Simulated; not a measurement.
# Pd2Cu2Se10Rb2, a composed functional: a self-consistent calculation at fixed positions

Program: an electronic-structure code (development build), plane waves with its own PAW datasets. The cell is strained, with displaced atoms. It was generated, and needn't be a real material.

## Input

Lengths are in Å, energies in eV and positions fractional. Keys for the starting density, mixing and convergence are left out.

```yaml
crystal:
  lattice:
    - [6.26751, 0.000417, 0.034614]
    - [0.000484, 7.233272, 0.023013]
    - [-1.868516, 0.0277, 8.504581]
  atoms:
    - { symbol: Pd, position: [0.516337, 0.993574, 0.512288] }
    - { symbol: Pd, position: [0.526331, 0.507651, 0.487321] }
    - { symbol: Cu, position: [0.133349, 0.229908, 0.613673] }
    - { symbol: Cu, position: [0.879648, 0.710876, 0.397761] }
    - { symbol: Se, position: [0.705659, 0.235849, 0.621273] }
    - { symbol: Se, position: [0.283337, 0.748158, 0.362979] }
    - { symbol: Se, position: [0.719617, 0.226565, 0.931765] }
    - { symbol: Se, position: [0.25167, 0.747671, 0.095985] }
    - { symbol: Se, position: [0.042102, 0.744294, 0.684735] }
    - { symbol: Se, position: [0.975768, 0.244708, 0.327038] }
    - { symbol: Se, position: [0.278273, 0.984031, 0.696109] }
    - { symbol: Se, position: [0.689355, 0.516681, 0.28307] }
    - { symbol: Se, position: [0.699549, 0.035073, 0.314332] }
    - { symbol: Se, position: [0.287981, 0.520147, 0.698742] }
    - { symbol: Rb, position: [0.277992, 0.242483, 0.059275] }
    - { symbol: Rb, position: [0.72111, 0.778766, 0.936294] }
kpoints:
  mp_grid: { grid: [3, 3, 2], shift: [0.0, 0.0, 0.0] }
magnetization:
  spin_polarized: false
scf:
  occupations: { method: fermi_dirac, width: 0.0712 }
  lower_state_search: "off"
hamiltonian:
  pseudopotentials: { kind: paw }
  xc: { exchange: { b88: 0.78, rpw86: 0.22 }, correlation: pbe }
basis:
  ecutwfc: 420
```

## Result

- Free energy: -88694.2885 eV per cell, -5543.3930 eV per atom (its zero depends on the PAW datasets)
- Energy extrapolated to zero smearing: -88694.2862 eV per cell
- Valence electrons: 252
- k-points at the start of the run: 10
- Spin: not polarised

Electrons near each atom are the smooth valence density's integral over a sphere (radii in Å: Pd 1.40, Cu 1.40, Se 1.40, Rb 1.40). The spheres may overlap, only waves up to 11 Å⁻¹ are summed, and the values aren't ionic charges.

| Atom | Electrons |
|---|---|
| Pd 1 | 17.73 |
| Pd 2 | 17.59 |
| Cu 3 | 18.96 |
| Cu 4 | 19.03 |
| Se 5 | 15.22 |
| Se 6 | 15.21 |
| Se 7 | 14.86 |
| Se 8 | 15.03 |
| Se 9 | 15.27 |
| Se 10 | 15.03 |
| Se 11 | 15.53 |
| Se 12 | 15.59 |
| Se 13 | 15.26 |
| Se 14 | 15.19 |
| Rb 15 | 7.50 |
| Rb 16 | 7.48 |

Long-wave Fourier components of the smooth valence density, as its integral over the cell times exp(-iG·r), in electrons:

| h k l | d, Å | Re | Im |
|---|---|---|---|
| 0 0 1 | 8.515 | -73.7 | -1.75 |
| 0 1 0 | 7.233 | 2.45 | 2.72 |
| 1 0 0 | 6.129 | -7.33 | 0.15 |
| 1 0 -1 | 5.556 | -28.7 | -4.69 |
| 0 1 1 | 5.530 | 22.2 | 7.56 |
| 0 1 -1 | 5.495 | -19.5 | -10.2 |
| 1 1 0 | 4.679 | 25.3 | 1.02 |
| 1 -1 0 | 4.673 | -27.2 | -3.12 |
| 1 0 1 | 4.544 | 36.0 | -0.10 |
| 1 -1 -1 | 4.412 | -16.3 | 0.77 |
| 1 1 -1 | 4.400 | 26.0 | 9.36 |
| 0 0 2 | 4.257 | -1.54 | -2.69 |
| 1 0 -2 | 3.900 | 30.4 | 13.1 |
| 1 1 1 | 3.856 | -4.64 | 3.25 |

This state isn't known to be the ground state.
